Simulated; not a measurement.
# Cr2F6, PBE +U: a self-consistent calculation at fixed positions

Program: an electronic-structure code (development build), plane waves with its own PAW datasets. The cell is a known structure type with other elements put in, at an estimated volume. It was generated, and needn't be a real material.

## Input

Lengths are in Å, energies in eV and positions fractional. Keys for the starting density, mixing and convergence are left out.

```yaml
crystal:
  lattice:
    - [3.83549405, 0.0, 0.0]
    - [0.0, 3.83549405, 0.0]
    - [0.0, 0.0, 7.6709881]
  atoms:
    - { symbol: Cr, position: [0.0, 0.0, 0.0], spin: 3.0 }
    - { symbol: Cr, position: [0.0, 0.0, 0.5], spin: -3.0 }
    - { symbol: F, position: [0.5, 0.0, 0.0] }
    - { symbol: F, position: [0.5, 0.0, 0.5] }
    - { symbol: F, position: [0.0, 0.5, 0.0] }
    - { symbol: F, position: [0.0, 0.5, 0.5] }
    - { symbol: F, position: [0.0, 0.0, 0.25] }
    - { symbol: F, position: [0.0, 0.0, 0.75] }
kpoints:
  mp_grid: { grid: [5, 5, 3], shift: [0.5, 0.5, 0.0] }
magnetization:
  spin_polarized: true
scf:
  occupations: { method: fermi_dirac, width: 0.0186 }
hamiltonian:
  pseudopotentials: { kind: paw }
  xc: pbe
  hubbard:
    projectors: all-electron-ortho-atomic
    sites: [{ species: Cr, l: d, u_eff: 2.44 }]
basis:
  ecutwfc: 420
```

## Result

- Free energy: -11607.4347 eV per cell, -1450.9293 eV per atom (its zero depends on the PAW datasets)
- Energy extrapolated to zero smearing: -11607.4347 eV per cell
- Valence electrons: 70
- k-points at the start of the run: 12
- Spin: collinear
- Total spin moment of the cell: about 0.0 μB

Electrons near each atom are the smooth valence density's integral over a sphere (radii in Å: Cr 1.40, F 0.96). The spheres may overlap, only waves up to 11 Å⁻¹ are summed, and the values aren't ionic charges. The spin moments are the program's own, from other spheres that don't overlap.

| Atom | Electrons | Spin moment, μB |
|---|---|---|
| Cr 1 | 14.06 | 2.38 |
| Cr 2 | 14.06 | -2.38 |
| F 3 | 6.76 | 0.03 |
| F 4 | 6.76 | -0.03 |
| F 5 | 6.76 | 0.03 |
| F 6 | 6.76 | -0.03 |
| F 7 | 6.76 | 0.00 |
| F 8 | 6.76 | 0.00 |

Long-wave Fourier components of the smooth valence density, as the integral over the cell of the density times exp(-iG·r), in electrons:

| h k l | d, Å | Re | Im |
|---|---|---|---|
| 0 0 2 | 3.836 | 32.8 | 0.00 |
| 0 1 0 | 3.836 | 32.8 | 0.00 |
| 1 0 0 | 3.836 | 32.8 | 0.00 |
| 0 1 2 | 2.712 | 6.77 | 0.00 |
| 0 1 -2 | 2.712 | 6.77 | 0.00 |
| 1 0 2 | 2.712 | 6.77 | 0.00 |
| 1 0 -2 | 2.712 | 6.77 | 0.00 |
| 1 1 0 | 2.712 | 6.76 | 0.00 |
| 1 -1 0 | 2.712 | 6.76 | 0.00 |
| 1 1 2 | 2.214 | -11.8 | 0.00 |
| 1 1 -2 | 2.214 | -11.8 | 0.00 |
| 1 -1 2 | 2.214 | -11.8 | 0.00 |
| 1 -1 -2 | 2.214 | -11.8 | 0.00 |
| 0 0 4 | 1.918 | 35.5 | 0.00 |

This state isn't known to be the ground state.
